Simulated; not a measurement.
# La2, a composed functional: a self-consistent calculation at fixed positions

Program: an electronic-structure code (development build), plane waves with its own PAW datasets. The cell is a known structure type with other elements put in, at an estimated volume. It was generated, and needn't be a real material.

## Input

Lengths are in Å, energies in eV and positions fractional. Keys for the starting density, mixing and convergence are left out.

```yaml
crystal:
  lattice:
    - [1.924689, 3.333654, 0.0]
    - [-1.924689, 3.333654, 0.0]
    - [0.0, 0.0, 6.044312]
  atoms:
    - { symbol: La, position: [0.33333, 0.33334, 0.25] }
    - { symbol: La, position: [0.66666, 0.66667, 0.75] }
kpoints:
  mp_grid: { grid: [5, 5, 3], shift: [0.0, 0.0, 0.5] }
magnetization:
  spin_polarized: false
scf:
  occupations: { method: fermi_dirac }
  lower_state_search: "off"
hamiltonian:
  pseudopotentials: { kind: paw }
  xc: { exchange: r2scan, correlation: pbesol }
basis:
  ecutwfc: 500
```

## Result

- Free energy: -12549.4606 eV per cell, -6274.7303 eV per atom (its zero depends on the PAW datasets)
- Energy extrapolated to zero smearing: -12549.3972 eV per cell
- Valence electrons: 22
- k-points at the start of the run: 10
- Spin: not polarised

Electrons near each atom are the smooth valence density's integral over a sphere (radii in Å: La 1.40). The spheres may overlap, only waves up to 11 Å⁻¹ are summed, and the values aren't ionic charges.

| Atom | Electrons |
|---|---|
| La 1 | 8.23 |
| La 2 | 8.23 |

Long-wave Fourier components of the smooth valence density, as its integral over the cell times exp(-iG·r), in electrons:

| h k l | d, Å | Re | Im |
|---|---|---|---|
| 0 1 0 | 3.334 | -4.62 | 0.00 |
| 1 1 0 | 3.334 | -4.62 | 0.00 |
| 1 0 0 | 3.334 | -4.62 | 0.00 |
| 0 0 2 | 3.022 | -7.93 | 0.00 |
| 0 1 1 | 2.919 | -6.44 | 0.00 |
| 0 1 -1 | 2.919 | 6.44 | 0.00 |
| 1 0 1 | 2.919 | -6.44 | 0.00 |
| 1 0 -1 | 2.919 | 6.44 | 0.00 |
| 1 1 1 | 2.919 | 6.44 | 0.00 |
| 1 1 -1 | 2.919 | -6.44 | 0.00 |
| 0 1 2 | 2.239 | 2.18 | 0.00 |
| 0 1 -2 | 2.239 | 2.18 | 0.00 |
| 1 1 2 | 2.239 | 2.18 | 0.00 |
| 1 1 -2 | 2.239 | 2.18 | 0.00 |

This state isn't known to be the ground state.
